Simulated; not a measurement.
# Y2Co4, r2SCAN: a self-consistent calculation at fixed positions

Program: an electronic-structure code (development build), plane waves with its own PAW datasets. The cell matches entry 1540801 of the Crystallography Open Database, at 1.024 times its volume per atom.

## Input

Lengths are in Å, energies in eV and positions fractional. Keys for the starting density, mixing and convergence are left out.

```yaml
crystal:
  lattice:
    - [0.0, 3.636063, 3.636063]
    - [3.636063, 0.0, 3.636063]
    - [3.636063, 3.636063, 0.0]
  atoms:
    - { symbol: "Y", position: [0.0, 0.0, 0.0] }
    - { symbol: "Y", position: [0.25, 0.25, 0.25] }
    - { symbol: Co, position: [0.625, 0.625, 0.625] }
    - { symbol: Co, position: [0.125, 0.625, 0.625] }
    - { symbol: Co, position: [0.625, 0.625, 0.125] }
    - { symbol: Co, position: [0.625, 0.125, 0.625] }
kpoints:
  mp_grid: { grid: [4, 4, 4], shift: [0.0, 0.0, 0.0] }
magnetization:
  spin_polarized: false
scf:
  occupations: { method: gaussian, width: 0.013 }
  lower_state_search: "off"
hamiltonian:
  pseudopotentials: { kind: paw }
  xc: r2scan
basis:
  ecutwfc: 500
```

## Result

- Free energy: -28244.9197 eV per cell, -4707.4866 eV per atom (its zero depends on the PAW datasets)
- Energy extrapolated to zero smearing: -28244.9190 eV per cell
- Valence electrons: 90
- k-points at the start of the run: 8
- Spin: not polarised

Electrons near each atom are the smooth valence density's integral over a sphere (radii in Å: Y 1.40, Co 1.39). The spheres may overlap, only waves up to 11 Å⁻¹ are summed, and the values aren't ionic charges.

| Atom | Electrons |
|---|---|
| Y 1 | 9.05 |
| Y 2 | 9.05 |
| Co 3 | 16.72 |
| Co 4 | 16.72 |
| Co 5 | 16.72 |
| Co 6 | 16.72 |

Long-wave Fourier components of the smooth valence density, as its integral over the cell times exp(-iG·r), in electrons:

| h k l | d, Å | Re | Im |
|---|---|---|---|
| 0 0 1 | 4.199 | -13.3 | 13.3 |
| 0 1 0 | 4.199 | -13.3 | 13.3 |
| 1 0 0 | 4.199 | -13.3 | 13.3 |
| 1 1 1 | 4.199 | -13.3 | -13.3 |
| 0 1 -1 | 2.571 | 8.52 | 0.00 |
| 1 0 -1 | 2.571 | 8.52 | 0.00 |
| 1 1 2 | 2.571 | 8.52 | 0.00 |
| 1 -1 0 | 2.571 | 8.52 | 0.00 |
| 1 2 1 | 2.571 | 8.52 | 0.00 |
| 2 1 1 | 2.571 | 8.52 | 0.00 |
| 0 1 2 | 2.193 | 18.0 | 18.0 |
| 0 2 1 | 2.193 | 18.0 | 18.0 |
| 1 0 2 | 2.193 | 18.0 | 18.0 |
| 1 1 -1 | 2.193 | 18.0 | -18.0 |

This state isn't known to be the ground state.
